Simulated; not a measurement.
# B2Cl6, PBE: a self-consistent calculation at fixed positions

Program: an electronic-structure code (development build), plane waves with its own PAW datasets. The cell is a known structure type with other elements put in, then strained and with its atoms displaced. It was generated, and needn't be a real material.

## Input

Lengths are in Å, energies in eV and positions fractional. Keys for the starting density, mixing and convergence are left out.

```yaml
crystal:
  lattice:
    - [6.091804, -1.6e-05, -0.010717]
    - [-3.045916, 5.269574, 0.009508]
    - [-0.011411, 0.005101, 6.475887]
  atoms:
    - { symbol: B, position: [0.320526, 0.674642, 0.242184] }
    - { symbol: B, position: [0.661109, 0.334806, 0.737973] }
    - { symbol: Cl, position: [0.044332, 0.356861, 0.255795] }
    - { symbol: Cl, position: [0.700153, 0.057295, 0.76083] }
    - { symbol: Cl, position: [0.636283, 0.658115, 0.227628] }
    - { symbol: Cl, position: [0.940809, 0.634612, 0.755212] }
    - { symbol: Cl, position: [0.323409, 0.953457, 0.25971] }
    - { symbol: Cl, position: [0.356907, 0.31219, 0.76239] }
kpoints:
  mp_grid: { grid: [4, 4, 3], shift: [0.5, 0.0, 0.0] }
magnetization:
  spin_polarized: false
scf:
  occupations: { method: fermi_dirac }
  lower_state_search: "off"
hamiltonian:
  pseudopotentials: { kind: paw }
  xc: pbe
basis:
  ecutwfc: 420
```

## Result

- Free energy: -6795.6710 eV per cell, -849.4589 eV per atom (its zero depends on the PAW datasets)
- Energy extrapolated to zero smearing: -6795.6710 eV per cell
- Valence electrons: 48
- k-points at the start of the run: 24
- Spin: not polarised

Electrons near each atom are the smooth valence density's integral over a sphere (radii in Å: B 1.15, Cl 1.28). The spheres may overlap, only waves up to 11 Å⁻¹ are summed, and the values aren't ionic charges.

| Atom | Electrons |
|---|---|
| B 1 | 3.14 |
| B 2 | 3.22 |
| Cl 3 | 6.27 |
| Cl 4 | 6.27 |
| Cl 5 | 6.19 |
| Cl 6 | 6.32 |
| Cl 7 | 6.36 |
| Cl 8 | 6.29 |

Long-wave Fourier components of the smooth valence density, as its integral over the cell times exp(-iG·r), in electrons:

| h k l | d, Å | Re | Im |
|---|---|---|---|
| 0 0 1 | 6.476 | 1.27 | 0.05 |
| 1 -1 0 | 5.274 | -2.67 | -0.71 |
| 1 0 0 | 5.274 | -2.82 | 0.63 |
| 0 1 0 | 5.270 | -3.89 | -0.94 |
| 1 -1 -1 | 4.097 | -5.63 | -0.24 |
| 1 0 -1 | 4.094 | 6.93 | 0.28 |
| 0 1 1 | 4.090 | 6.78 | 0.83 |
| 1 0 1 | 4.085 | -8.26 | 1.19 |
| 0 1 -1 | 4.084 | -7.68 | -0.01 |
| 1 -1 1 | 4.082 | 7.67 | 0.84 |
| 0 0 2 | 3.238 | -25.4 | 0.68 |
| 2 -1 0 | 3.046 | -6.78 | 0.96 |
| 1 -2 0 | 3.043 | -9.07 | 0.65 |
| 1 1 0 | 3.043 | -6.83 | -0.66 |

This state isn't known to be the ground state.
